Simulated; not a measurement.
# Sm2Pr2Se6Zn2, PBE: a self-consistent calculation at fixed positions

Program: an electronic-structure code (development build), plane waves with its own PAW datasets. The cell is a known structure type with other elements put in, then strained and with its atoms displaced. It was generated, and needn't be a real material.

## Input

Lengths are in Å, energies in eV and positions fractional. Keys for the starting density, mixing and convergence are left out.

```yaml
crystal:
  lattice:
    - [3.870167, -0.000854, 0.006363]
    - [1.936688, -7.423152, 0.017169]
    - [-0.016845, 0.019715, -10.370484]
  atoms:
    - { symbol: Sm, position: [0.019299, 0.998524, 0.995342] }
    - { symbol: Sm, position: [0.966432, 0.00085, 0.503672] }
    - { symbol: Pr, position: [0.779293, 0.513409, 0.755548] }
    - { symbol: Pr, position: [0.264271, 0.478044, 0.257241] }
    - { symbol: Se, position: [0.378194, 0.278774, 0.939237] }
    - { symbol: Se, position: [0.635525, 0.738016, 0.44808] }
    - { symbol: Se, position: [0.641185, 0.748469, 0.050781] }
    - { symbol: Se, position: [0.419478, 0.219161, 0.552013] }
    - { symbol: Se, position: [0.03395, 0.893752, 0.75552] }
    - { symbol: Se, position: [0.958307, 0.108388, 0.246988] }
    - { symbol: Zn, position: [0.461692, 0.077303, 0.744209] }
    - { symbol: Zn, position: [0.527423, 0.920662, 0.238086] }
kpoints:
  mp_grid: { grid: [5, 3, 2], shift: [0.5, 0.0, 0.5] }
magnetization:
  spin_polarized: false
scf:
  occupations: { method: fermi_dirac }
  lower_state_search: "off"
hamiltonian:
  pseudopotentials: { kind: paw }
  xc: pbe
basis:
  ecutwfc: 420
```

## Result

- Free energy: -69812.9714 eV per cell, -5817.7476 eV per atom (its zero depends on the PAW datasets)
- Energy extrapolated to zero smearing: -69811.6891 eV per cell
- Valence electrons: 178
- k-points at the start of the run: 15
- Spin: not polarised

Electrons near each atom are the smooth valence density's integral over a sphere (radii in Å: Sm 1.40, Pr 1.40, Se 1.40, Zn 1.40). The spheres may overlap, only waves up to 11 Å⁻¹ are summed, and the values aren't ionic charges.

| Atom | Electrons |
|---|---|
| Sm 1 | 13.98 |
| Sm 2 | 14.11 |
| Pr 3 | 10.36 |
| Pr 4 | 10.35 |
| Se 5 | 15.08 |
| Se 6 | 15.10 |
| Se 7 | 15.18 |
| Se 8 | 15.41 |
| Se 9 | 15.36 |
| Se 10 | 15.30 |
| Zn 11 | 11.72 |
| Zn 12 | 11.59 |

Long-wave Fourier components of the smooth valence density, as its integral over the cell times exp(-iG·r), in electrons:

| h k l | d, Å | Re | Im |
|---|---|---|---|
| 0 0 1 | 10.370 | 0.88 | 1.73 |
| 0 1 0 | 7.423 | 48.4 | -0.08 |
| 0 1 -1 | 6.047 | -12.0 | 0.12 |
| 0 1 1 | 6.025 | 5.85 | 2.43 |
| 0 0 2 | 5.185 | 1.55 | 1.15 |
| 0 1 -2 | 4.258 | 0.54 | 8.44 |
| 0 1 2 | 4.243 | 1.50 | -4.51 |
| 1 1 0 | 3.745 | -9.96 | 3.95 |
| 1 0 0 | 3.745 | -8.49 | 5.16 |
| 0 2 0 | 3.711 | 3.39 | -1.48 |
| 1 1 -1 | 3.527 | 14.7 | -1.82 |
| 1 0 -1 | 3.525 | -4.11 | -5.50 |
| 1 0 1 | 3.519 | 9.52 | -3.62 |
| 1 1 1 | 3.518 | -13.2 | -3.24 |

This state isn't known to be the ground state.
